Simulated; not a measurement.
# Cs3Ag3Sn3, r2SCAN with spin-orbit coupling: a self-consistent calculation at fixed positions

Program: an electronic-structure code (development build), plane waves with its own PAW datasets. The cell is a known structure type with other elements put in, at an estimated volume. It was generated, and needn't be a real material.

## Input

Lengths are in Å, energies in eV and positions fractional. Keys for the starting density, mixing and convergence are left out.

```yaml
crystal:
  lattice:
    - [3.961791, 6.862021, 0.0]
    - [-3.961791, 6.862021, 0.0]
    - [0.0, 0.0, 4.854621]
  atoms:
    - { symbol: Cs, position: [0.5618, 0.4382, 0.5] }
    - { symbol: Cs, position: [0.4382, 0.0, 0.5] }
    - { symbol: Cs, position: [0.0, 0.5618, 0.5] }
    - { symbol: Ag, position: [0.2434, 0.7566, 0.0] }
    - { symbol: Ag, position: [0.7566, 0.0, 0.0] }
    - { symbol: Ag, position: [0.0, 0.2434, 0.0] }
    - { symbol: Sn, position: [0.6667, 0.6666, 0.0] }
    - { symbol: Sn, position: [0.3333, 0.3334, 0.0] }
    - { symbol: Sn, position: [0.0, 0.0, 0.5] }
kpoints:
  mp_grid: { grid: [3, 3, 4], shift: [0.0, 0.0, 0.5] }
magnetization:
  noncollinear: true
  spin_orbit: true
scf:
  occupations: { method: fermi_dirac }
hamiltonian:
  pseudopotentials: { kind: paw_fr }
  xc: r2scan
basis:
  ecutwfc: 500
```

## Result

- Free energy: -57889.9524 eV per cell, -6432.2169 eV per atom (its zero depends on the PAW datasets)
- Energy extrapolated to zero smearing: -57889.8081 eV per cell
- Valence electrons: 126
- k-points at the start of the run: 8
- Spin: spinor wavefunctions, with every site's spin moment under 0.01 μB

Electrons near each atom are the smooth valence density's integral over a sphere (radii in Å: Cs 1.40, Ag 1.40, Sn 1.40). The spheres may overlap, only waves up to 11 Å⁻¹ are summed, and the values aren't ionic charges.

| Atom | Electrons |
|---|---|
| Cs 1 | 6.76 |
| Cs 2 | 6.76 |
| Cs 3 | 6.76 |
| Ag 4 | 17.97 |
| Ag 5 | 17.97 |
| Ag 6 | 17.97 |
| Sn 7 | 12.25 |
| Sn 8 | 12.25 |
| Sn 9 | 12.16 |

Long-wave Fourier components of the smooth valence density, as its integral over the cell times exp(-iG·r), in electrons:

| h k l | d, Å | Re | Im |
|---|---|---|---|
| 0 1 0 | 6.862 | 12.9 | 0.00 |
| 1 0 0 | 6.862 | 12.9 | 0.00 |
| 1 1 0 | 6.862 | 12.9 | 0.00 |
| 0 0 1 | 4.855 | 42.5 | 0.00 |
| 1 0 1 | 3.963 | 0.02 | 0.00 |
| 1 0 -1 | 3.963 | 0.02 | 0.00 |
| 1 1 1 | 3.963 | 0.02 | 0.00 |
| 1 1 -1 | 3.963 | 0.02 | 0.00 |
| 1 -1 0 | 3.962 | 11.0 | 21.9 |
| 1 2 0 | 3.962 | 11.0 | 21.9 |
| 2 1 0 | 3.962 | 11.0 | -21.9 |
| 0 2 0 | 3.431 | -4.56 | 0.00 |
| 2 0 0 | 3.431 | -4.58 | 0.00 |
| 2 2 0 | 3.431 | -4.58 | 0.00 |

A later search on this cell and these settings reached a state 16 meV per atom lower, so the state above isn't the ground state.
